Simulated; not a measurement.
# Ti3S6Rh, r2SCAN: a self-consistent calculation at fixed positions

Program: an electronic-structure code (development build), plane waves with its own PAW datasets. The cell is a known structure type with other elements put in, then strained and with its atoms displaced. It was generated, and needn't be a real material.

## Input

Lengths are in Å, energies in eV and positions fractional. Keys for the starting density, mixing and convergence are left out.

```yaml
crystal:
  lattice:
    - [5.87711, -0.031042, -0.042682]
    - [-2.965438, 5.105029, 0.033563]
    - [-2.988601, 1.725609, 5.668154]
  atoms:
    - { symbol: Ti, position: [0.332515, 0.670627, 0.001188] }
    - { symbol: Ti, position: [0.643295, 0.328017, 0.982148] }
    - { symbol: S, position: [0.571771, 0.758967, 0.741475] }
    - { symbol: S, position: [0.237652, 0.058197, 0.761325] }
    - { symbol: S, position: [0.918346, 0.396436, 0.754689] }
    - { symbol: S, position: [0.412241, 0.241338, 0.249895] }
    - { symbol: S, position: [0.764749, 0.925898, 0.252481] }
    - { symbol: S, position: [0.063232, 0.589127, 0.265618] }
    - { symbol: Ti, position: [0.979472, 0.981068, 0.011341] }
    - { symbol: Rh, position: [0.524819, 0.512289, 0.504151] }
kpoints:
  mp_grid: { grid: [4, 4, 3], shift: [0.5, 0.0, 0.0] }
magnetization:
  spin_polarized: false
scf:
  occupations: { method: fermi_dirac }
  lower_state_search: "off"
hamiltonian:
  pseudopotentials: { kind: paw }
  xc: r2scan
basis:
  ecutwfc: 500
```

## Result

- Free energy: -19376.7107 eV per cell, -1937.6711 eV per atom (its zero depends on the PAW datasets)
- Energy extrapolated to zero smearing: -19376.6332 eV per cell
- Valence electrons: 89
- k-points at the start of the run: 24
- Spin: not polarised

Electrons near each atom are the smooth valence density's integral over a sphere (radii in Å: Ti 1.40, S 1.32, Rh 1.40). The spheres may overlap, only waves up to 11 Å⁻¹ are summed, and the values aren't ionic charges.

| Atom | Electrons |
|---|---|
| Ti 1 | 11.13 |
| Ti 2 | 11.13 |
| S 3 | 5.51 |
| S 4 | 5.54 |
| S 5 | 5.55 |
| S 6 | 5.48 |
| S 7 | 5.57 |
| S 8 | 5.43 |
| Ti 9 | 11.33 |
| Rh 10 | 16.37 |

Long-wave Fourier components of the smooth valence density, as its integral over the cell times exp(-iG·r), in electrons:

| h k l | d, Å | Re | Im |
|---|---|---|---|
| 0 0 1 | 5.642 | 15.1 | 0.71 |
| 1 -1 -1 | 4.915 | -12.5 | 1.75 |
| 0 1 0 | 4.867 | -12.2 | 2.26 |
| 1 0 0 | 4.840 | -14.0 | 2.66 |
| 0 1 1 | 4.370 | 15.0 | -1.65 |
| 1 0 -1 | 4.367 | 12.3 | 0.09 |
| 1 -1 0 | 4.347 | 13.4 | -1.75 |
| 1 -1 -2 | 3.284 | 10.1 | 1.97 |
| 0 1 -1 | 3.246 | 11.3 | 0.58 |
| 1 0 1 | 3.232 | 9.91 | -3.33 |
| 1 -2 -1 | 2.952 | 23.3 | 0.23 |
| 2 -1 -1 | 2.938 | 24.4 | 0.35 |
| 1 1 0 | 2.925 | 24.4 | 0.01 |
| 1 0 -2 | 2.828 | -10.7 | 2.26 |

This state isn't known to be the ground state.
